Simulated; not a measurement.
# Ge4Pt4Se4, r2SCAN: a self-consistent calculation at fixed positions

Program: an electronic-structure code (development build), plane waves with its own PAW datasets. The cell matches entry 2106920 of the Crystallography Open Database, at 1.000 times its volume per atom.

## Input

Lengths are in Å, energies in eV and positions fractional. Keys for the starting density, mixing and convergence are left out.

```yaml
crystal:
  lattice:
    - [6.014589, 0.0, 0.0]
    - [0.0, 6.071585, 0.0]
    - [0.0, 0.0, 5.99159]
  atoms:
    - { symbol: Ge, position: [0.3833, 0.1364, 0.6168] }
    - { symbol: Ge, position: [0.6167, 0.8636, 0.1168] }
    - { symbol: Ge, position: [0.1167, 0.1364, 0.1168] }
    - { symbol: Ge, position: [0.8833, 0.8636, 0.6168] }
    - { symbol: Pt, position: [0.0086, 0.742, 0.0] }
    - { symbol: Pt, position: [0.9914, 0.258, 0.5] }
    - { symbol: Pt, position: [0.4914, 0.742, 0.5] }
    - { symbol: Pt, position: [0.5086, 0.258, 0.0] }
    - { symbol: Se, position: [0.6198, 0.3759, 0.382] }
    - { symbol: Se, position: [0.3802, 0.6241, 0.882] }
    - { symbol: Se, position: [0.8802, 0.3759, 0.882] }
    - { symbol: Se, position: [0.1198, 0.6241, 0.382] }
kpoints:
  mp_grid: { grid: [3, 3, 3], shift: [0.0, 0.0, 0.5] }
magnetization:
  spin_polarized: false
scf:
  occupations: { method: fermi_dirac }
  lower_state_search: "off"
hamiltonian:
  pseudopotentials: { kind: paw }
  xc: r2scan
basis:
  ecutwfc: 500
```

## Result

- Free energy: -89277.6509 eV per cell, -7439.8042 eV per atom (its zero depends on the PAW datasets)
- Energy extrapolated to zero smearing: -89277.6479 eV per cell
- Valence electrons: 192
- k-points at the start of the run: 8
- Spin: not polarised

Electrons near each atom are the smooth valence density's integral over a sphere (radii in Å: Ge 1.40, Pt 1.40, Se 1.40). The spheres may overlap, only waves up to 11 Å⁻¹ are summed, and the values aren't ionic charges.

| Atom | Electrons |
|---|---|
| Ge 1 | 13.01 |
| Ge 2 | 13.01 |
| Ge 3 | 13.01 |
| Ge 4 | 13.01 |
| Pt 5 | 17.29 |
| Pt 6 | 17.29 |
| Pt 7 | 17.29 |
| Pt 8 | 17.29 |
| Se 9 | 15.38 |
| Se 10 | 15.38 |
| Se 11 | 15.38 |
| Se 12 | 15.38 |

Long-wave Fourier components of the smooth valence density, as its integral over the cell times exp(-iG·r), in electrons:

| h k l | d, Å | Re | Im |
|---|---|---|---|
| 0 1 0 | 6.072 | -11.0 | 0.00 |
| 1 1 0 | 4.273 | 4.86 | 0.00 |
| 1 -1 0 | 4.273 | -4.86 | 0.00 |
| 1 1 1 | 3.479 | 0.69 | 13.6 |
| 1 1 -1 | 3.479 | -0.69 | 13.6 |
| 1 -1 1 | 3.479 | -0.69 | -13.6 |
| 1 -1 -1 | 3.479 | 0.69 | -13.6 |
| 0 2 0 | 3.036 | -48.8 | 0.00 |
| 2 0 0 | 3.007 | 50.3 | 0.00 |
| 0 0 2 | 2.996 | 51.2 | 4.99 |
| 1 2 0 | 2.710 | -51.9 | 0.00 |
| 1 -2 0 | 2.710 | 51.9 | 0.00 |
| 2 1 0 | 2.695 | -1.20 | 0.00 |
| 2 -1 0 | 2.695 | -1.20 | 0.00 |

This state isn't known to be the ground state.
